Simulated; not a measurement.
# TiS2Li, a composed functional: a self-consistent calculation at fixed positions

Program: an electronic-structure code (development build), plane waves with its own PAW datasets. The cell is strained, with displaced atoms. It was generated, and needn't be a real material.

## Input

Lengths are in Å, energies in eV and positions fractional. Keys for the starting density, mixing and convergence are left out.

```yaml
crystal:
  lattice:
    - [3.330055, 0.006187, 0.003028]
    - [-1.659669, 2.878618, -0.009151]
    - [0.005064, -0.014747, 5.586651]
  atoms:
    - { symbol: Ti, position: [0.980881, 0.985549, 5.3e-05], spin: 1.0 }
    - { symbol: S, position: [0.290213, 0.614557, 0.236804], spin: 0.0 }
    - { symbol: S, position: [0.656171, 0.350984, 0.738615], spin: 0.0 }
    - { symbol: Li, position: [0.070428, 0.04499, 0.497521], spin: 0.0 }
kpoints:
  mp_grid: { grid: [6, 6, 3], shift: [0, 0, 0] }
magnetization:
  spin_polarized: true
scf:
  occupations: { method: fermi_dirac, width: 0.0206 }
hamiltonian:
  pseudopotentials: { kind: paw }
  xc: { preset: r2scan0, exx: 0.385 }
basis:
  ecutwfc: 500
```

## Result

- Free energy: -4524.4426 eV per cell, -1131.1107 eV per atom (its zero depends on the PAW datasets)
- Energy extrapolated to zero smearing: -4524.4426 eV per cell
- Valence electrons: 27
- k-points at the start of the run: 56
- Spin: collinear
- Total spin moment of the cell: about 1.0 μB

Electrons near each atom are the smooth valence density's integral over a sphere (radii in Å: Ti 1.40, S 1.32, Li 1.40). The spheres may overlap, only waves up to 11 Å⁻¹ are summed, and the values aren't ionic charges. The spin moments are the program's own, from other spheres that don't overlap.

| Atom | Electrons | Spin moment, μB |
|---|---|---|
| Ti 1 | 11.35 | 0.71 |
| S 2 | 5.76 | 0.01 |
| S 3 | 5.68 | 0.00 |
| Li 4 | 3.52 | 0.00 |

Long-wave Fourier components of the smooth valence density, as its integral over the cell times exp(-iG·r), in electrons:

| h k l | d, Å | Re | Im |
|---|---|---|---|
| 0 0 1 | 5.587 | 7.61 | -0.01 |
| 1 0 0 | 2.888 | 6.64 | -0.32 |
| 0 1 0 | 2.882 | 5.39 | -0.26 |
| 1 -1 0 | 2.879 | 6.89 | -0.21 |
| 0 0 2 | 2.793 | 3.85 | -0.70 |
| 1 0 -1 | 2.567 | 8.32 | 1.89 |
| 0 1 -1 | 2.567 | 1.74 | 1.00 |
| 1 0 1 | 2.564 | 1.23 | 0.59 |
| 1 -1 1 | 2.563 | 8.19 | 0.94 |
| 0 1 1 | 2.555 | 7.41 | 1.58 |
| 1 -1 -1 | 2.555 | 1.02 | 0.56 |
| 0 1 -2 | 2.011 | 7.21 | -0.07 |
| 1 -1 2 | 2.009 | 6.96 | 0.08 |
| 1 0 -2 | 2.009 | 6.82 | -0.09 |

This state isn't known to be the ground state. A hybrid can settle in a wrong state on a partly filled d or f shell, so these values are doubtful.
